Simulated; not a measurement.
# ClS2Cr, a composed functional: a self-consistent calculation at fixed positions

Program: an electronic-structure code (development build), plane waves with its own PAW datasets. The cell is a known structure type with other elements put in, then strained and with its atoms displaced. It was generated, and needn't be a real material.

## Input

Lengths are in Å, energies in eV and positions fractional. Keys for the starting density, mixing and convergence are left out.

```yaml
crystal:
  lattice:
    - [3.554447, -0.001415, 0.015031]
    - [-1.778449, 3.076486, -0.012433]
    - [-1.74659, 1.014237, 7.333898]
  atoms:
    - { symbol: Cl, position: [0.155524, 0.808389, 0.503813] }
    - { symbol: S, position: [0.408539, 0.626619, 0.182437] }
    - { symbol: Cr, position: [0.000137, 0.968044, 0.01308], spin: 3.0 }
    - { symbol: S, position: [0.607, 0.351793, 0.839854] }
kpoints:
  mp_grid: { grid: [4, 4, 1], shift: [0, 0, 0] }
magnetization:
  spin_polarized: true
scf:
  occupations: { method: methfessel_paxton, width: 0.1369 }
hamiltonian:
  pseudopotentials: { kind: paw }
  xc: { exchange: pbesol, correlation: pbesol, exx: { coeff: 0.219 } }
basis:
  ecutwfc: 420
```

## Result

The hybrid ran on the mesh above. Its free energy and density were then corrected to a 6×6×3 mesh, by adding the change that a PBEsol run showed between the two meshes.

- Free energy: -6201.8199 eV per cell, -1550.4550 eV per atom (its zero depends on the PAW datasets)
- Valence electrons: 33
- k-points at the start of the run: 10
- Spin: collinear
- Total spin moment of the cell: about 0.9 μB

Electrons near each atom are the smooth valence density's integral over a sphere (radii in Å: Cl 1.28, S 1.32, Cr 1.40). The spheres may overlap, only waves up to 11 Å⁻¹ are summed, and the values aren't ionic charges. The spin moments are the program's own, from other spheres that don't overlap.

| Atom | Electrons | Spin moment, μB |
|---|---|---|
| Cl 1 | 5.94 | -0.66 |
| S 2 | 5.23 | -0.47 |
| Cr 3 | 13.43 | 2.71 |
| S 4 | 5.21 | -0.48 |

Long-wave Fourier components of the smooth valence density, as its integral over the cell times exp(-iG·r), in electrons:

| h k l | d, Å | Re | Im |
|---|---|---|---|
| 0 0 1 | 7.343 | 11.4 | -1.24 |
| 0 0 2 | 3.671 | 11.1 | -1.41 |
| 1 0 0 | 3.049 | 7.17 | -2.76 |
| 0 1 0 | 3.047 | 7.08 | 4.91 |
| 1 -1 -1 | 3.045 | 6.91 | 1.99 |
| 1 -1 0 | 2.972 | 7.48 | -4.66 |
| 0 1 1 | 2.960 | 9.65 | -1.98 |
| 1 0 -1 | 2.959 | 7.78 | 3.56 |
| 1 0 1 | 2.692 | 3.27 | 2.21 |
| 0 1 -1 | 2.689 | 3.30 | -0.80 |
| 1 -1 -2 | 2.677 | 3.43 | -2.81 |
| 1 -1 1 | 2.534 | 12.6 | -0.85 |
| 0 1 2 | 2.518 | 12.7 | 2.33 |
| 1 0 -2 | 2.516 | 12.8 | -0.43 |

This state isn't known to be the ground state.
